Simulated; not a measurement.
# Ni2Ca2Cl2O2, PBE: a self-consistent calculation at fixed positions

Program: an electronic-structure code (development build), plane waves with its own PAW datasets. The cell is a known structure type with other elements put in, at an estimated volume. It was generated, and needn't be a real material.

## Input

Lengths are in Å, energies in eV and positions fractional. Keys for the starting density, mixing and convergence are left out.

```yaml
crystal:
  lattice:
    - [1.9272, 3.338007, 0.0]
    - [-1.9272, 3.338007, 0.0]
    - [0.0, 0.0, 11.659048]
  atoms:
    - { symbol: Ni, position: [0.0, 0.0, 0.44016] }
    - { symbol: Ni, position: [0.0, 0.0, 0.94016] }
    - { symbol: Ca, position: [0.33333, 0.33334, 0.70707] }
    - { symbol: Ca, position: [0.66667, 0.66666, 0.20707] }
    - { symbol: Cl, position: [0.66667, 0.66666, 0.52821] }
    - { symbol: Cl, position: [0.33333, 0.33334, 0.02821] }
    - { symbol: O, position: [0.0, 0.0, 0.2756] }
    - { symbol: O, position: [0.0, 0.0, 0.7756] }
kpoints:
  mp_grid: { grid: [5, 5, 2], shift: [0.0, 0.0, 0.0] }
magnetization:
  spin_polarized: false
scf:
  occupations: { method: gaussian, width: 0.0132 }
  lower_state_search: "off"
hamiltonian:
  pseudopotentials: { kind: paw }
  xc: pbe
basis:
  ecutwfc: 420
```

## Result

- Free energy: -18612.7243 eV per cell, -2326.5905 eV per atom (its zero depends on the PAW datasets)
- Energy extrapolated to zero smearing: -18612.7216 eV per cell
- Valence electrons: 82
- k-points at the start of the run: 10
- Spin: not polarised

Electrons near each atom are the smooth valence density's integral over a sphere (radii in Å: Ni 1.38, Ca 1.40, Cl 1.28, O 0.95). The spheres may overlap, only waves up to 11 Å⁻¹ are summed, and the values aren't ionic charges.

| Atom | Electrons |
|---|---|
| Ni 1 | 17.51 |
| Ni 2 | 17.51 |
| Ca 3 | 8.47 |
| Ca 4 | 8.47 |
| Cl 5 | 6.28 |
| Cl 6 | 6.28 |
| O 7 | 5.63 |
| O 8 | 5.63 |

Long-wave Fourier components of the smooth valence density, as its integral over the cell times exp(-iG·r), in electrons:

| h k l | d, Å | Re | Im |
|---|---|---|---|
| 0 0 2 | 5.830 | 10.1 | 13.8 |
| 1 1 0 | 3.338 | 28.1 | 0.00 |
| 0 1 0 | 3.338 | 28.1 | 0.00 |
| 1 0 0 | 3.338 | 28.1 | 0.00 |
| 1 1 1 | 3.209 | -8.70 | 3.74 |
| 1 1 -1 | 3.209 | 8.70 | 3.74 |
| 0 1 1 | 3.209 | 8.70 | -3.74 |
| 0 1 -1 | 3.209 | -8.70 | -3.74 |
| 1 0 1 | 3.209 | 8.70 | -3.74 |
| 1 0 -1 | 3.209 | -8.70 | -3.74 |
| 0 0 4 | 2.915 | 19.3 | 26.9 |
| 1 1 2 | 2.897 | 12.7 | 25.0 |
| 1 1 -2 | 2.897 | 12.7 | -25.0 |
| 0 1 2 | 2.897 | 12.7 | 25.0 |

This state isn't known to be the ground state.
